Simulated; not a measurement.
# TiO3Au2, r2SCAN: a self-consistent calculation at fixed positions

Program: an electronic-structure code (development build), plane waves with its own PAW datasets. The cell is a known structure type with other elements put in, at an estimated volume. It was generated, and needn't be a real material.

## Input

Lengths are in Å, energies in eV and positions fractional. Keys for the starting density, mixing and convergence are left out.

```yaml
crystal:
  lattice:
    - [2.32873893, 2.1959207, 0.0]
    - [2.32873893, -2.1959207, 0.0]
    - [1.47933461, 0.0, -10.34258235]
  atoms:
    - { symbol: Ti, position: [0.702, 0.702, 0.495] }
    - { symbol: O, position: [0.183, 0.183, 0.503] }
    - { symbol: O, position: [0.837, 0.837, 0.323] }
    - { symbol: Au, position: [0.312, 0.312, 0.273] }
    - { symbol: Au, position: [0.182, 0.182, 0.719] }
    - { symbol: O, position: [0.718, 0.718, 0.662] }
kpoints:
  mp_grid: { grid: [6, 6, 2], shift: [0.0, 0.0, 0.0] }
magnetization:
  spin_polarized: false
scf:
  occupations: { method: gaussian, width: 0.0126 }
  lower_state_search: "off"
hamiltonian:
  pseudopotentials: { kind: paw }
  xc: r2scan
basis:
  ecutwfc: 500
```

## Result

- Free energy: -30533.0545 eV per cell, -5088.8424 eV per atom (its zero depends on the PAW datasets)
- Energy extrapolated to zero smearing: -30533.0542 eV per cell
- Valence electrons: 68
- k-points at the start of the run: 26
- Spin: not polarised

Electrons near each atom are the smooth valence density's integral over a sphere (radii in Å: Ti 1.40, O 0.95, Au 1.40). The spheres may overlap, only waves up to 11 Å⁻¹ are summed, and the values aren't ionic charges.

| Atom | Electrons |
|---|---|
| Ti 1 | 11.87 |
| O 2 | 5.71 |
| O 3 | 5.72 |
| Au 4 | 17.80 |
| Au 5 | 17.79 |
| O 6 | 5.74 |

Long-wave Fourier components of the smooth valence density, as its integral over the cell times exp(-iG·r), in electrons:

| h k l | d, Å | Re | Im |
|---|---|---|---|
| 0 0 1 | 10.343 | -29.0 | -0.66 |
| 0 0 2 | 5.171 | -20.7 | -1.66 |
| 0 0 3 | 3.447 | 9.52 | 1.82 |
| 0 1 0 | 3.180 | 1.57 | -11.3 |
| 1 0 0 | 3.180 | 1.57 | -11.3 |
| 0 1 1 | 3.127 | -0.85 | 3.55 |
| 1 0 1 | 3.127 | -0.85 | 3.55 |
| 0 1 -1 | 2.959 | -0.31 | -9.50 |
| 1 0 -1 | 2.959 | -0.31 | -9.50 |
| 0 1 2 | 2.835 | -2.04 | 17.3 |
| 1 0 2 | 2.835 | -2.04 | 17.3 |
| 0 1 -2 | 2.598 | -0.74 | 16.8 |
| 1 0 -2 | 2.598 | -0.74 | 16.8 |
| 0 0 4 | 2.586 | 22.4 | 1.42 |

This state isn't known to be the ground state.
